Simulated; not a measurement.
# Sb2PrNi2Ce2Pb6, a composed functional: a self-consistent calculation at fixed positions

Program: an electronic-structure code (development build), plane waves with its own PAW datasets. The cell is a stack of two films. It was generated, and needn't be a real material.

## Input

Lengths are in Å, energies in eV and positions fractional. Keys for the starting density, mixing and convergence are left out.

```yaml
crystal:
  lattice:
    - [4.665565, 0.008413, 0.025293]
    - [-0.008413, -4.658251, -0.000437]
    - [0.087758, 0.001518, 16.161889]
  atoms:
    - { symbol: Sb, position: [0.846478, 0.735172, 0.094776] }
    - { symbol: Sb, position: [0.315638, 0.160925, 0.231358] }
    - { symbol: Pr, position: [0.356607, 0.217705, 0.045499] }
    - { symbol: Ni, position: [0.819079, 0.239342, 0.173579] }
    - { symbol: Ni, position: [0.255029, 0.720223, 0.165041] }
    - { symbol: Ce, position: [0.885836, 0.782185, 0.382162] }
    - { symbol: Ce, position: [0.921215, 0.831904, 0.734901] }
    - { symbol: Pb, position: [0.374893, 0.786744, 0.523821] }
    - { symbol: Pb, position: [0.419031, 0.817624, 0.887377] }
    - { symbol: Pb, position: [0.90987, 0.323834, 0.539893] }
    - { symbol: Pb, position: [0.963354, 0.218725, 0.902914] }
    - { symbol: Pb, position: [0.433763, 0.284219, 0.372161] }
    - { symbol: Pb, position: [0.407234, 0.327722, 0.728365] }
kpoints:
  mp_grid: { grid: [4, 4, 2], shift: [0.5, 0.5, 0.5] }
magnetization:
  spin_polarized: false
scf:
  occupations: { method: fermi_dirac }
  lower_state_search: "off"
hamiltonian:
  pseudopotentials: { kind: paw }
  xc: { exchange: { rpw86: 0.51, b88: 0.49 }, correlation: vwn5 }
basis:
  ecutwfc: 420
```

## Result

- Free energy: -117758.5453 eV per cell, -9058.3496 eV per atom (its zero depends on the PAW datasets)
- Energy extrapolated to zero smearing: -117758.0653 eV per cell
- Valence electrons: 187
- k-points at the start of the run: 16
- Spin: not polarised

Electrons near each atom are the smooth valence density's integral over a sphere (radii in Å: Sb 1.40, Pr 1.40, Ni 1.38, Ce 1.40, Pb 1.40). The spheres may overlap, only waves up to 11 Å⁻¹ are summed, and the values aren't ionic charges.

| Atom | Electrons |
|---|---|
| Sb 1 | 13.37 |
| Sb 2 | 13.60 |
| Pr 3 | 10.55 |
| Ni 4 | 17.68 |
| Ni 5 | 17.95 |
| Ce 6 | 9.40 |
| Ce 7 | 9.36 |
| Pb 8 | 12.13 |
| Pb 9 | 12.19 |
| Pb 10 | 12.10 |
| Pb 11 | 12.23 |
| Pb 12 | 12.43 |
| Pb 13 | 12.14 |

Long-wave Fourier components of the smooth valence density, as its integral over the cell times exp(-iG·r), in electrons:

| h k l | d, Å | Re | Im |
|---|---|---|---|
| 0 0 1 | 16.161 | 17.1 | -27.9 |
| 0 0 2 | 8.081 | -9.25 | -19.2 |
| 0 0 3 | 5.387 | -40.0 | -6.25 |
| 1 0 0 | 4.665 | -0.57 | -15.3 |
| 0 1 0 | 4.658 | 7.34 | -12.3 |
| 1 0 1 | 4.495 | 1.80 | -2.65 |
| 0 1 -1 | 4.476 | 13.8 | 2.81 |
| 0 1 1 | 4.476 | 2.70 | -0.78 |
| 1 0 -1 | 4.469 | 9.69 | -0.53 |
| 1 0 2 | 4.059 | 6.60 | -3.18 |
| 0 0 4 | 4.040 | -13.6 | 21.4 |
| 0 1 -2 | 4.036 | -7.90 | 3.65 |
| 0 1 2 | 4.035 | 1.87 | 18.5 |
| 1 0 -2 | 4.021 | 1.99 | 19.0 |

This state isn't known to be the ground state.
